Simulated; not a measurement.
# Zn12Sc, a composed functional: a self-consistent calculation at fixed positions

Program: an electronic-structure code (development build), plane waves with its own PAW datasets. The cell is a crystal's, with a point defect. It was generated, and needn't be a real material.

## Input

Lengths are in Å, energies in eV and positions fractional. Keys for the starting density, mixing and convergence are left out.

```yaml
crystal:
  lattice:
    - [0.041609, -0.038133, 5.187416]
    - [4.421972, -4.381937, 2.662078]
    - [4.551028, 4.552602, -2.590728]
  atoms:
    - { symbol: Zn, position: [0.465239, 0.008354, 0.508854] }
    - { symbol: Zn, position: [0.49426, 0.488249, 0.001428] }
    - { symbol: Zn, position: [0.993114, 0.011398, 0.501111] }
    - { symbol: Zn, position: [0.965727, 0.504561, 0.000547] }
    - { symbol: Zn, position: [0.011423, 0.99271, 0.995272] }
    - { symbol: Zn, position: [0.988087, 0.355335, 0.368342] }
    - { symbol: Zn, position: [0.354944, 0.649987, 0.376768] }
    - { symbol: Zn, position: [0.994935, 0.642615, 0.624427] }
    - { symbol: Zn, position: [0.636121, 0.366452, 0.622777] }
    - { symbol: Zn, position: [0.509304, 0.762109, 0.781277] }
    - { symbol: Zn, position: [0.263926, 0.221099, 0.747349] }
    - { symbol: Zn, position: [0.500035, 0.233427, 0.200507] }
    - { symbol: Sc, position: [0.735394, 0.784325, 0.250465] }
kpoints:
  mp_grid: { grid: [4, 3, 3], shift: [0.5, 0.0, 0.0] }
magnetization:
  spin_polarized: false
scf:
  occupations: { method: fermi_dirac }
  lower_state_search: "off"
hamiltonian:
  pseudopotentials: { kind: paw }
  xc: { exchange: r2scan, correlation: pbesol }
basis:
  ecutwfc: 500
```

## Result

- Free energy: -42108.8102 eV per cell, -3239.1392 eV per atom (its zero depends on the PAW datasets)
- Energy extrapolated to zero smearing: -42108.7318 eV per cell
- Valence electrons: 155
- k-points at the start of the run: 18
- Spin: not polarised

Electrons near each atom are the smooth valence density's integral over a sphere (radii in Å: Zn 1.40, Sc 1.40). The spheres may overlap, only waves up to 11 Å⁻¹ are summed, and the values aren't ionic charges.

| Atom | Electrons |
|---|---|
| Zn 1 | 11.56 |
| Zn 2 | 11.43 |
| Zn 3 | 11.59 |
| Zn 4 | 11.42 |
| Zn 5 | 10.82 |
| Zn 6 | 11.41 |
| Zn 7 | 11.41 |
| Zn 8 | 11.33 |
| Zn 9 | 11.30 |
| Zn 10 | 11.38 |
| Zn 11 | 11.42 |
| Zn 12 | 11.35 |
| Sc 13 | 9.79 |

Long-wave Fourier components of the smooth valence density, as its integral over the cell times exp(-iG·r), in electrons:

| h k l | d, Å | Re | Im |
|---|---|---|---|
| 0 0 1 | 6.438 | -14.6 | 2.22 |
| 0 1 0 | 6.196 | -10.3 | -2.17 |
| 1 1 0 | 4.522 | -2.40 | -4.04 |
| 1 1 -1 | 4.510 | -6.07 | 5.46 |
| 0 1 1 | 4.484 | -13.8 | 0.04 |
| 1 0 -1 | 4.458 | -7.59 | 3.67 |
| 1 0 0 | 4.451 | -4.33 | -1.10 |
| 0 1 -1 | 4.445 | -10.2 | -0.85 |
| 0 0 2 | 3.219 | 13.0 | -2.74 |
| 1 1 1 | 3.213 | 11.6 | -0.81 |
| 1 1 -2 | 3.200 | 4.66 | -3.38 |
| 1 0 -2 | 3.188 | 11.9 | -2.52 |
| 1 0 1 | 3.180 | 5.52 | 1.13 |
| 1 2 0 | 3.171 | 6.02 | 0.76 |

This state isn't known to be the ground state.
